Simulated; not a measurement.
# Ba2Zn2F7, LDA: a self-consistent calculation at fixed positions

Program: an electronic-structure code (development build), plane waves with its own PAW datasets. The cell is a crystal's, with a point defect. It was generated, and needn't be a real material.

## Input

Lengths are in Å, energies in eV and positions fractional. Keys for the starting density, mixing and convergence are left out.

```yaml
crystal:
  lattice:
    - [4.019991, 0.011031, -0.050509]
    - [1.990875, -7.129096, 0.017432]
    - [0.070349, 0.034302, -5.671595]
  atoms:
    - { symbol: Ba, position: [0.88908, 0.297309, 0.546055] }
    - { symbol: Ba, position: [0.140819, 0.708731, 0.079927] }
    - { symbol: Zn, position: [0.405027, 0.149884, 0.991478] }
    - { symbol: Zn, position: [0.581519, 0.819648, 0.512051] }
    - { symbol: F, position: [0.293503, 0.403751, 0.787252] }
    - { symbol: F, position: [0.721823, 0.576532, 0.286809] }
    - { symbol: F, position: [0.286179, 0.3434, 0.24832] }
    - { symbol: F, position: [0.674625, 0.669654, 0.760731] }
    - { symbol: F, position: [0.464345, 0.057199, 0.675089] }
    - { symbol: F, position: [0.513128, 0.93955, 0.180925] }
    - { symbol: F, position: [0.919213, 0.153229, 0.97304] }
kpoints:
  mp_grid: { grid: [5, 3, 3], shift: [0.5, 0.5, 0.5] }
magnetization:
  spin_polarized: false
scf:
  occupations: { method: fermi_dirac }
  lower_state_search: "off"
hamiltonian:
  pseudopotentials: { kind: paw }
  xc: lda
total_charge: -2
basis:
  ecutwfc: 420
```

## Result

- Free energy: -23599.0514 eV per cell, -2145.3683 eV per atom (its zero depends on the PAW datasets)
- Energy extrapolated to zero smearing: -23599.0039 eV per cell
- Valence electrons: 95
- k-points at the start of the run: 23
- Spin: not polarised

Electrons near each atom are the smooth valence density's integral over a sphere (radii in Å: Ba 1.40, Zn 1.40, F 0.96). The spheres may overlap, only waves up to 11 Å⁻¹ are summed, and the values aren't ionic charges.

| Atom | Electrons |
|---|---|
| Ba 1 | 7.53 |
| Ba 2 | 7.52 |
| Zn 3 | 12.30 |
| Zn 4 | 12.14 |
| F 5 | 6.74 |
| F 6 | 6.76 |
| F 7 | 6.75 |
| F 8 | 6.78 |
| F 9 | 6.79 |
| F 10 | 6.78 |
| F 11 | 6.74 |

Long-wave Fourier components of the smooth valence density, as its integral over the cell times exp(-iG·r), in electrons:

| h k l | d, Å | Re | Im |
|---|---|---|---|
| 0 1 0 | 7.134 | 4.78 | -4.46 |
| 0 0 1 | 5.670 | 5.95 | 0.96 |
| 0 1 -1 | 4.465 | 0.36 | -13.4 |
| 0 1 1 | 4.413 | 9.52 | -9.01 |
| 1 0 0 | 3.874 | -22.3 | 0.27 |
| 1 1 0 | 3.863 | -29.2 | -7.03 |
| 0 2 0 | 3.567 | -9.79 | -5.48 |
| 1 0 1 | 3.240 | 3.31 | -15.1 |
| 1 1 1 | 3.224 | 3.58 | 12.6 |
| 1 1 -1 | 3.162 | 4.95 | 12.9 |
| 1 0 -1 | 3.159 | 5.06 | -10.7 |
| 1 -1 0 | 3.078 | 3.41 | 6.20 |
| 1 2 0 | 3.062 | 3.30 | -4.33 |
| 0 2 -1 | 3.036 | -6.02 | -15.9 |

This state isn't known to be the ground state.
